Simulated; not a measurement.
# Cs4Fe2F11Na2, a composed functional: a self-consistent calculation at fixed positions

Program: an electronic-structure code (development build), plane waves with its own PAW datasets. The cell is a crystal's, with a point defect. It was generated, and needn't be a real material.

## Input

Lengths are in Å, energies in eV and positions fractional. Keys for the starting density, mixing and convergence are left out.

```yaml
crystal:
  lattice:
    - [-4.597284, -0.009301, 4.393608]
    - [4.504888, 0.058858, 4.301213]
    - [0.068159, 9.05303, 0.049556]
  atoms:
    - { symbol: Cs, position: [0.968988, 0.506714, 0.257588] }
    - { symbol: Cs, position: [0.496522, 0.020041, 0.754091] }
    - { symbol: Cs, position: [0.019407, 0.493854, 0.757453] }
    - { symbol: Cs, position: [0.51708, 0.006457, 0.241909] }
    - { symbol: Fe, position: [0.000695, 0.026262, 0.007446] }
    - { symbol: Fe, position: [0.496269, 0.479301, 0.509457] }
    - { symbol: F, position: [0.283572, 0.715907, 0.502711] }
    - { symbol: F, position: [0.780086, 0.234835, 0.003557] }
    - { symbol: F, position: [0.025173, 0.033628, 0.237251] }
    - { symbol: F, position: [0.507664, 0.535803, 0.738314] }
    - { symbol: F, position: [0.222448, 0.76957, 0.999582] }
    - { symbol: F, position: [0.741127, 0.273283, 0.49514] }
    - { symbol: F, position: [0.998186, 0.992599, 0.769065] }
    - { symbol: F, position: [0.506619, 0.499366, 0.278008] }
    - { symbol: F, position: [0.738607, 0.737308, 0.520192] }
    - { symbol: F, position: [0.280856, 0.257011, 0.503526] }
    - { symbol: F, position: [0.78596, 0.786337, 0.00713] }
    - { symbol: Na, position: [0.974193, 0.97394, 0.512712] }
    - { symbol: Na, position: [0.510739, 0.492056, 0.000581] }
kpoints:
  mp_grid: { grid: [3, 3, 2], shift: [0.0, 0.0, 0.5] }
magnetization:
  spin_polarized: false
scf:
  occupations: { method: fermi_dirac }
  lower_state_search: "off"
hamiltonian:
  pseudopotentials: { kind: paw }
  xc: { exchange: { pbe: 0.73, slater: 0.27 }, correlation: pbe }
basis:
  ecutwfc: 420
```

## Result

- Free energy: -43137.1134 eV per cell, -2270.3744 eV per atom (its zero depends on the PAW datasets)
- Energy extrapolated to zero smearing: -43136.8529 eV per cell
- Valence electrons: 163
- k-points at the start of the run: 9
- Spin: not polarised

Electrons near each atom are the smooth valence density's integral over a sphere (radii in Å: Cs 1.40, Fe 1.40, F 0.96, Na 1.40). The spheres may overlap, only waves up to 11 Å⁻¹ are summed, and the values aren't ionic charges.

| Atom | Electrons |
|---|---|
| Cs 1 | 6.69 |
| Cs 2 | 6.68 |
| Cs 3 | 6.68 |
| Cs 4 | 6.68 |
| Fe 5 | 15.42 |
| Fe 6 | 15.53 |
| F 7 | 6.63 |
| F 8 | 6.67 |
| F 9 | 6.63 |
| F 10 | 6.64 |
| F 11 | 6.63 |
| F 12 | 6.64 |
| F 13 | 6.63 |
| F 14 | 6.64 |
| F 15 | 6.65 |
| F 16 | 6.66 |
| F 17 | 6.65 |
| Na 18 | 8.38 |
| Na 19 | 8.20 |

Long-wave Fourier components of the smooth valence density, as its integral over the cell times exp(-iG·r), in electrons:

| h k l | d, Å | Re | Im |
|---|---|---|---|
| 0 0 1 | 9.052 | -6.68 | 1.41 |
| 1 0 0 | 6.353 | 0.18 | 9.05 |
| 0 1 0 | 6.221 | -0.38 | 2.63 |
| 1 0 -1 | 5.205 | 20.5 | 6.57 |
| 1 0 1 | 5.194 | 23.5 | 4.56 |
| 0 1 1 | 5.172 | 18.2 | 3.53 |
| 0 1 -1 | 5.083 | 24.4 | 5.04 |
| 1 -1 0 | 4.550 | 40.5 | 0.23 |
| 0 0 2 | 4.526 | 39.7 | -4.10 |
| 1 1 0 | 4.346 | 52.1 | 1.58 |
| 1 -1 -1 | 4.090 | -5.63 | 0.65 |
| 1 -1 1 | 4.041 | -8.67 | 3.77 |
| 1 1 1 | 3.936 | 4.11 | -4.02 |
| 1 1 -1 | 3.901 | 8.59 | -4.02 |

This state isn't known to be the ground state.
